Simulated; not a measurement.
# SmP, a composed functional +U: a self-consistent calculation at fixed positions

Program: an electronic-structure code (development build), plane waves with its own PAW datasets. The cell is strained, with displaced atoms. It was generated, and needn't be a real material.

## Input

Lengths are in Å, energies in eV and positions fractional. Keys for the starting density, mixing and convergence are left out.

```yaml
crystal:
  lattice:
    - [-0.012012, 2.92188, 2.937988]
    - [2.910902, -0.004637, 2.930614]
    - [2.904772, 2.908375, 0.001493]
  atoms:
    - { symbol: Sm, position: [0.017409, 0.965524, 0.990758] }
    - { symbol: P, position: [0.506555, 0.529946, 0.40543] }
kpoints:
  mp_grid: { grid: [5, 5, 5], shift: [0.0, 0.5, 0.0] }
magnetization:
  spin_polarized: false
scf:
  occupations: { method: methfessel_paxton, width: 0.0191 }
hamiltonian:
  pseudopotentials: { kind: paw }
  xc: { exchange: rpbe, correlation: pbe }
  hubbard:
    projectors: all-electron-ortho-atomic
    sites: [{ species: Sm, l: f, u_eff: 3.51 }]
basis:
  ecutwfc: 420
```

## Result

- Free energy: -9010.5084 eV per cell, -4505.2542 eV per atom (its zero depends on the PAW datasets)
- Energy extrapolated to zero smearing: -9010.5085 eV per cell
- Valence electrons: 21
- k-points at the start of the run: 63
- Spin: not polarised

Electrons near each atom are the smooth valence density's integral over a sphere (radii in Å: Sm 1.40, P 1.39). The spheres may overlap, only waves up to 11 Å⁻¹ are summed, and the values aren't ionic charges.

| Atom | Electrons |
|---|---|
| Sm 1 | 13.73 |
| P 2 | 4.56 |

Eigenvalues of the Hubbard occupation matrices (for one spin):

- Sm 1 4f: 0.00 0.01 0.01 0.01 0.79 0.95 0.99

Long-wave Fourier components of the smooth valence density, as its integral over the cell times exp(-iG·r), in electrons:

| h k l | d, Å | Re | Im |
|---|---|---|---|
| 1 0 0 | 3.386 | 7.26 | -0.97 |
| 0 1 0 | 3.375 | 7.12 | 2.53 |
| 1 1 1 | 3.368 | 7.35 | 0.74 |
| 0 0 1 | 3.365 | 7.70 | -0.78 |
| 1 1 0 | 2.933 | 10.1 | 0.49 |
| 1 0 1 | 2.917 | 9.89 | 0.52 |
| 0 1 1 | 2.914 | 9.66 | 2.96 |
| 2 1 1 | 2.072 | 5.78 | 0.41 |
| 1 0 -1 | 2.069 | 5.64 | -1.13 |
| 1 -1 0 | 2.068 | 5.51 | -1.68 |
| 0 1 -1 | 2.066 | 5.61 | 0.58 |
| 1 2 1 | 2.065 | 5.36 | 2.08 |
| 1 1 2 | 2.055 | 5.44 | 1.47 |
| 2 1 0 | 1.770 | 4.07 | -0.02 |

This state isn't known to be the ground state.
